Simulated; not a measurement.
# Tb2Al4Ge3, r2SCAN: a self-consistent calculation at fixed positions

Program: an electronic-structure code (development build), plane waves with its own PAW datasets. The cell is a crystal's, with a point defect. It was generated, and needn't be a real material.

## Input

Lengths are in Å, energies in eV and positions fractional. Keys for the starting density, mixing and convergence are left out.

```yaml
crystal:
  lattice:
    - [6.534986, 3.833207, -0.026912]
    - [-2.111256, 3.717033, 0.067262]
    - [4.249113, 0.137431, 6.865066]
  atoms:
    - { symbol: Tb, position: [0.017991, 0.958077, 0.96661] }
    - { symbol: Tb, position: [0.487859, 0.515594, 0.009268] }
    - { symbol: Al, position: [0.287531, 0.403791, 0.633667] }
    - { symbol: Al, position: [0.827483, 0.851996, 0.638244] }
    - { symbol: Al, position: [0.1353, 0.115236, 0.378897] }
    - { symbol: Al, position: [0.678332, 0.715503, 0.332724] }
    - { symbol: Ge, position: [0.967884, 0.656675, 0.260895] }
    - { symbol: Ge, position: [0.484386, 0.790323, 0.693439] }
    - { symbol: Ge, position: [0.914206, 0.38432, 0.755596] }
kpoints:
  mp_grid: { grid: [3, 5, 3], shift: [0.0, 0.5, 0.5] }
magnetization:
  spin_polarized: false
scf:
  occupations: { method: fermi_dirac }
  lower_state_search: standard
hamiltonian:
  pseudopotentials: { kind: paw }
  xc: r2scan
basis:
  ecutwfc: 500
```

## Result

- Free energy: -34972.3147 eV per cell, -3885.8127 eV per atom (its zero depends on the PAW datasets)
- Energy extrapolated to zero smearing: -34972.1199 eV per cell
- Valence electrons: 92
- k-points at the start of the run: 23
- Spin: not polarised

Electrons near each atom are the smooth valence density's integral over a sphere (radii in Å: Tb 1.40, Al 1.40, Ge 1.40). The spheres may overlap, only waves up to 11 Å⁻¹ are summed, and the values aren't ionic charges.

| Atom | Electrons |
|---|---|
| Tb 1 | 16.80 |
| Tb 2 | 16.70 |
| Al 3 | 1.99 |
| Al 4 | 2.15 |
| Al 5 | 1.91 |
| Al 6 | 2.41 |
| Ge 7 | 13.39 |
| Ge 8 | 13.17 |
| Ge 9 | 13.24 |

Long-wave Fourier components of the smooth valence density, as its integral over the cell times exp(-iG·r), in electrons:

| h k l | d, Å | Re | Im |
|---|---|---|---|
| 0 0 1 | 6.910 | 22.8 | 14.5 |
| 1 0 0 | 6.664 | 11.7 | 4.87 |
| 1 0 1 | 6.622 | 0.96 | -11.1 |
| 0 1 0 | 4.119 | -12.0 | 18.7 |
| 0 1 -1 | 4.047 | -8.09 | -3.37 |
| 1 0 -1 | 3.949 | 4.54 | 6.01 |
| 1 0 2 | 3.923 | -13.8 | 6.43 |
| 2 0 1 | 3.788 | 14.3 | 5.31 |
| 1 1 0 | 3.744 | 12.3 | -11.6 |
| 1 -1 1 | 3.699 | 3.18 | -14.4 |
| 0 0 2 | 3.455 | -5.30 | -0.93 |
| 2 0 0 | 3.332 | 47.3 | 13.9 |
| 1 1 1 | 3.325 | 50.5 | 8.83 |
| 2 0 2 | 3.311 | 5.06 | -16.1 |

This state isn't known to be the ground state.
